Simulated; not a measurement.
# Nd2Cd2, r2SCAN: a self-consistent calculation at fixed positions

Program: an electronic-structure code (development build), plane waves with its own PAW datasets. The cell is a known structure type with other elements put in, then strained and with its atoms displaced. It was generated, and needn't be a real material.

## Input

Lengths are in Å, energies in eV and positions fractional. Keys for the starting density, mixing and convergence are left out.

```yaml
crystal:
  lattice:
    - [4.031588, 0.116788, -0.119784]
    - [1.852289, -5.553078, 0.045271]
    - [0.14146, 0.088708, -4.731263]
  atoms:
    - { symbol: Nd, position: [0.10628, 0.709316, 0.731946], spin: 3.0 }
    - { symbol: Nd, position: [0.884405, 0.260737, 0.259093], spin: 3.0 }
    - { symbol: Cd, position: [0.360875, 0.184089, 0.720552] }
    - { symbol: Cd, position: [0.590528, 0.826524, 0.2283] }
kpoints:
  mp_grid: { grid: [5, 3, 4], shift: [0.0, 0.5, 0.5] }
magnetization:
  spin_polarized: true
scf:
  occupations: { method: fermi_dirac, width: 0.0344 }
hamiltonian:
  pseudopotentials: { kind: paw }
  xc: r2scan
basis:
  ecutwfc: 500
```

## Result

- Free energy: -31227.3566 eV per cell, -7806.8392 eV per atom (its zero depends on the PAW datasets)
- Energy extrapolated to zero smearing: -31227.3429 eV per cell
- Valence electrons: 68
- k-points at the start of the run: 30
- Spin: collinear
- Total spin moment of the cell: about 7.9 μB

Electrons near each atom are the smooth valence density's integral over a sphere (radii in Å: Nd 1.40, Cd 1.40). The spheres may overlap, only waves up to 11 Å⁻¹ are summed, and the values aren't ionic charges. The spin moments are the program's own, from other spheres that don't overlap.

| Atom | Electrons | Spin moment, μB |
|---|---|---|
| Nd 1 | 11.58 | 3.44 |
| Nd 2 | 11.59 | 3.42 |
| Cd 3 | 18.99 | 0.04 |
| Cd 4 | 18.95 | 0.04 |

Long-wave Fourier components of the smooth valence density, as its integral over the cell times exp(-iG·r), in electrons:

| h k l | d, Å | Re | Im |
|---|---|---|---|
| 0 1 0 | 5.602 | 11.7 | -0.85 |
| 0 0 1 | 4.723 | -2.50 | -0.18 |
| 1 0 0 | 3.855 | -10.0 | -3.18 |
| 1 1 0 | 3.719 | -19.6 | -2.30 |
| 0 1 -1 | 3.675 | -11.0 | 6.45 |
| 0 1 1 | 3.550 | 11.2 | 1.52 |
| 1 0 1 | 3.090 | 25.5 | 6.24 |
| 1 1 1 | 2.983 | -21.0 | -4.53 |
| 1 0 -1 | 2.892 | -25.7 | 0.14 |
| 1 1 -1 | 2.864 | 20.8 | 0.48 |
| 1 -1 0 | 2.817 | -2.29 | 1.88 |
| 0 2 0 | 2.801 | -27.2 | -1.03 |
| 1 2 0 | 2.663 | -11.4 | -2.35 |
| 1 -1 1 | 2.494 | 28.0 | 7.25 |

A later search on this cell and these settings reached a state 1.1 meV per atom lower, so the state above isn't the ground state. An open f shell has many self-consistent states, and a run often ends in a higher one.
